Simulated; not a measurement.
# Fe3As3Mn3, a composed functional: a self-consistent calculation at fixed positions

Program: an electronic-structure code (development build), plane waves with its own PAW datasets. The cell is strained, with displaced atoms. It was generated, and needn't be a real material.

## Input

Lengths are in Å, energies in eV and positions fractional. Keys for the starting density, mixing and convergence are left out.

```yaml
crystal:
  lattice:
    - [6.269976, 0.035183, 0.081554]
    - [-3.104519, 5.501248, 0.025822]
    - [0.046148, 0.043516, 3.604918]
  atoms:
    - { symbol: Fe, position: [0.258352, 0.995744, 0.006624] }
    - { symbol: Fe, position: [0.74152, 0.740202, 0.996362] }
    - { symbol: Fe, position: [0.995092, 0.256248, 0.998174] }
    - { symbol: As, position: [0.336708, 0.674239, 0.007233] }
    - { symbol: As, position: [0.674607, 0.340139, 0.995377] }
    - { symbol: As, position: [0.995851, 0.993723, 0.491262] }
    - { symbol: Mn, position: [0.594928, 0.991071, 0.504536] }
    - { symbol: Mn, position: [0.408931, 0.414308, 0.497714] }
    - { symbol: Mn, position: [0.996699, 0.584494, 0.490358] }
kpoints:
  mp_grid: { grid: [4, 3, 5], shift: [0.5, 0.0, 0.5] }
magnetization:
  spin_polarized: false
scf:
  occupations: { method: cold, width: 0.0786 }
  lower_state_search: "off"
hamiltonian:
  pseudopotentials: { kind: paw }
  xc:
    exchange: { pbe: { weight: 1.0, kappa: 1.171, mu: 0.2622 } }
    correlation: pbesol
basis:
  ecutwfc: 420
```

## Result

- Free energy: -39938.8382 eV per cell, -4437.6487 eV per atom (its zero depends on the PAW datasets)
- Energy extrapolated to zero smearing: -39938.8376 eV per cell
- Valence electrons: 138
- k-points at the start of the run: 30
- Spin: not polarised

Electrons near each atom are the smooth valence density's integral over a sphere (radii in Å: Fe 1.40, As 1.40, Mn 1.40). The spheres may overlap, only waves up to 11 Å⁻¹ are summed, and the values aren't ionic charges.

| Atom | Electrons |
|---|---|
| Fe 1 | 15.93 |
| Fe 2 | 16.00 |
| Fe 3 | 15.93 |
| As 4 | 14.51 |
| As 5 | 14.48 |
| As 6 | 14.58 |
| Mn 7 | 14.44 |
| Mn 8 | 14.38 |
| Mn 9 | 14.46 |

Long-wave Fourier components of the smooth valence density, as its integral over the cell times exp(-iG·r), in electrons:

| h k l | d, Å | Re | Im |
|---|---|---|---|
| 0 1 0 | 5.517 | 3.36 | 2.14 |
| 1 0 0 | 5.475 | 4.28 | 1.79 |
| 1 -1 0 | 5.425 | 3.23 | 1.14 |
| 0 0 1 | 3.603 | 14.5 | -1.44 |
| 1 1 0 | 3.187 | 5.02 | -5.63 |
| 1 -2 0 | 3.158 | 4.64 | -2.57 |
| 2 -1 0 | 3.134 | 3.05 | 2.58 |
| 1 0 1 | 3.058 | -4.33 | -1.05 |
| 0 1 1 | 3.050 | -1.49 | -0.20 |
| 1 -1 1 | 3.016 | -4.45 | -1.31 |
| 1 -1 -1 | 2.987 | -3.44 | -1.27 |
| 0 1 -1 | 2.984 | -3.01 | -0.14 |
| 1 0 -1 | 2.964 | -0.99 | 1.09 |
| 0 2 0 | 2.759 | 8.39 | 2.92 |

This state isn't known to be the ground state.
